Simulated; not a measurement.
# IrHo, PBE +U: a self-consistent calculation at fixed positions

Program: an electronic-structure code (development build), plane waves with its own PAW datasets. The cell matches entry 2310186 of the Crystallography Open Database, at 0.995 times its volume per atom.

## Input

Lengths are in Å, energies in eV and positions fractional. Keys for the starting density, mixing and convergence are left out.

```yaml
crystal:
  lattice:
    - [3.37750332, 0.0, 0.0]
    - [0.0, 3.37750332, 0.0]
    - [0.0, 0.0, 3.37750332]
  atoms:
    - { symbol: Ir, position: [0.5, 0.5, 0.5], spin: 1.0 }
    - { symbol: Ho, position: [0.0, 0.0, 0.0], spin: -4.0 }
kpoints:
  mp_grid: { grid: [5, 5, 5], shift: [0.5, 0.5, 0.5] }
magnetization:
  spin_polarized: true
scf:
  occupations: { method: fermi_dirac }
hamiltonian:
  pseudopotentials: { kind: paw }
  xc: pbe
  hubbard:
    projectors: atomic
    sites: [{ species: Ho, l: f, u: 5.02, j: 0.93 }]
basis:
  ecutwfc: 420
```

## Result

- Free energy: -23256.6343 eV per cell, -11628.3171 eV per atom (its zero depends on the PAW datasets)
- Energy extrapolated to zero smearing: -23256.5905 eV per cell
- Valence electrons: 38
- k-points at the start of the run: 63 (the crystal's symmetry wasn't imposed)
- Spin: collinear
- Total spin moment of the cell: about -4.0 μB

Electrons near each atom are the smooth valence density's integral over a sphere (radii in Å: Ir 1.40, Ho 1.40). The spheres may overlap, only waves up to 11 Å⁻¹ are summed, and the values aren't ionic charges. The spin moments are the program's own, from other spheres that don't overlap.

| Atom | Electrons | Spin moment, μB |
|---|---|---|
| Ir 1 | 15.96 | 0.15 |
| Ho 2 | 19.00 | -4.05 |

Eigenvalues of the Hubbard occupation matrices (spin up; spin down):

- Ho 2 4f: 0.01 0.01 0.01 0.01 1.00 1.00 1.00; 1.00 1.00 1.00 1.00 1.00 1.00 1.00

Long-wave Fourier components of the smooth valence density, as its integral over the cell times exp(-iG·r), in electrons:

| h k l | d, Å | Re | Im |
|---|---|---|---|
| 0 0 1 | 3.377 | 3.38 | 0.00 |
| 0 1 0 | 3.377 | 3.38 | 0.00 |
| 1 0 0 | 3.377 | 3.38 | 0.00 |
| 0 1 1 | 2.388 | 18.7 | 0.00 |
| 0 1 -1 | 2.388 | 18.7 | 0.00 |
| 1 0 1 | 2.388 | 18.7 | 0.00 |
| 1 0 -1 | 2.388 | 18.7 | 0.00 |
| 1 1 0 | 2.388 | 18.7 | 0.00 |
| 1 -1 0 | 2.388 | 18.7 | 0.00 |
| 1 1 1 | 1.950 | 3.61 | 0.00 |
| 1 1 -1 | 1.950 | 3.60 | 0.00 |
| 1 -1 1 | 1.950 | 3.60 | 0.00 |
| 1 -1 -1 | 1.950 | 3.60 | 0.00 |
| 0 0 2 | 1.689 | 11.2 | 0.00 |

This state isn't known to be the ground state. An open f shell has many self-consistent states, and a run often ends in a higher one.
